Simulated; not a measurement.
# Cu2Bi4O8, RPBE: a self-consistent calculation at fixed positions

Program: an electronic-structure code (development build), plane waves with its own PAW datasets. The cell is a slab in vacuum. It was generated, and needn't be a real material.

## Input

Lengths are in Å, energies in eV and positions fractional. Keys for the starting density, mixing and convergence are left out.

```yaml
crystal:
  lattice:
    - [6.649331, 0.0, 0.0]
    - [2.839612, 9.845185, 0.0]
    - [0.0, 0.0, 19.91494727]
  atoms:
    - { symbol: Cu, position: [0.029998, 0.801104, 0.47089923], spin: 1.0 }
    - { symbol: Cu, position: [0.269479, 0.642056, 0.56232138], spin: 1.0 }
    - { symbol: Bi, position: [0.149205, 0.496657, 0.42681509] }
    - { symbol: Bi, position: [0.564501, 0.741492, 0.45445845] }
    - { symbol: Bi, position: [0.644582, 0.346419, 0.48046602] }
    - { symbol: Bi, position: [0.258837, 0.077851, 0.44607707] }
    - { symbol: O, position: [0.583664, 0.148372, 0.47560672] }
    - { symbol: O, position: [0.096874, 0.509962, 0.55484773] }
    - { symbol: O, position: [0.402025, 0.56795, 0.47299679] }
    - { symbol: O, position: [0.455605, 0.724592, 0.54733295] }
    - { symbol: O, position: [0.019132, 0.985006, 0.53209276] }
    - { symbol: O, position: [0.786062, 0.805994, 0.52640102] }
    - { symbol: O, position: [0.555116, 0.283845, 0.57318491] }
    - { symbol: O, position: [0.25837, 0.876843, 0.42852805] }
kpoints:
  mp_grid: { grid: [3, 2, 1], shift: [0.0, 0.5, 0.0] }
magnetization:
  spin_polarized: true
scf:
  occupations: { method: fermi_dirac, width: 0.0551 }
hamiltonian:
  pseudopotentials: { kind: paw }
  xc: rpbe
efield:
  axis: 3
  dipole_correction: true
basis:
  ecutwfc: 420
```

## Result

- Free energy: -67442.8109 eV per cell, -4817.3436 eV per atom (its zero depends on the PAW datasets)
- Energy extrapolated to zero smearing: -67442.7680 eV per cell
- Valence electrons: 146
- k-points at the start of the run: 3
- Spin: collinear
- Total spin moment of the cell: about 3.5 μB

Electrons near each atom are the smooth valence density's integral over a sphere (radii in Å: Cu 1.40, Bi 1.40, O 0.95). The spheres may overlap, only waves up to 11 Å⁻¹ are summed, and the values aren't ionic charges. The spin moments are the program's own, from other spheres that don't overlap.

| Atom | Electrons | Spin moment, μB |
|---|---|---|
| Cu 1 | 18.41 | 0.26 |
| Cu 2 | 19.06 | 0.33 |
| Bi 3 | 12.71 | 0.00 |
| Bi 4 | 12.90 | 0.00 |
| Bi 5 | 12.77 | -0.01 |
| Bi 6 | 12.61 | -0.03 |
| O 7 | 5.42 | 0.31 |
| O 8 | 5.33 | 0.55 |
| O 9 | 5.61 | 0.05 |
| O 10 | 5.70 | 0.14 |
| O 11 | 5.23 | 0.94 |
| O 12 | 5.42 | 0.35 |
| O 13 | 5.34 | 0.66 |
| O 14 | 5.65 | 0.00 |

Long-wave Fourier components of the smooth valence density, as its integral over the cell times exp(-iG·r), in electrons:

| h k l | d, Å | Re | Im |
|---|---|---|---|
| 0 0 1 | 19.915 | -137 | -9.20 |
| 0 0 2 | 9.957 | 113 | 16.3 |
| 0 1 0 | 9.845 | -13.6 | 35.8 |
| 0 1 1 | 8.826 | 11.1 | -38.9 |
| 0 1 -1 | 8.826 | 12.7 | -29.1 |
| 0 1 2 | 7.001 | -5.61 | 38.1 |
| 0 1 -2 | 7.001 | -8.84 | 19.7 |
| 0 0 3 | 6.638 | -79.8 | -20.3 |
| 1 0 0 | 6.389 | -6.33 | -32.6 |
| 1 1 0 | 6.201 | 27.9 | 21.8 |
| 1 0 1 | 6.083 | 3.27 | 26.7 |
| 1 0 -1 | 6.083 | 8.66 | 31.1 |
| 1 1 1 | 5.921 | -33.1 | -13.1 |
| 1 1 -1 | 5.921 | -21.1 | -28.1 |

This state isn't known to be the ground state.
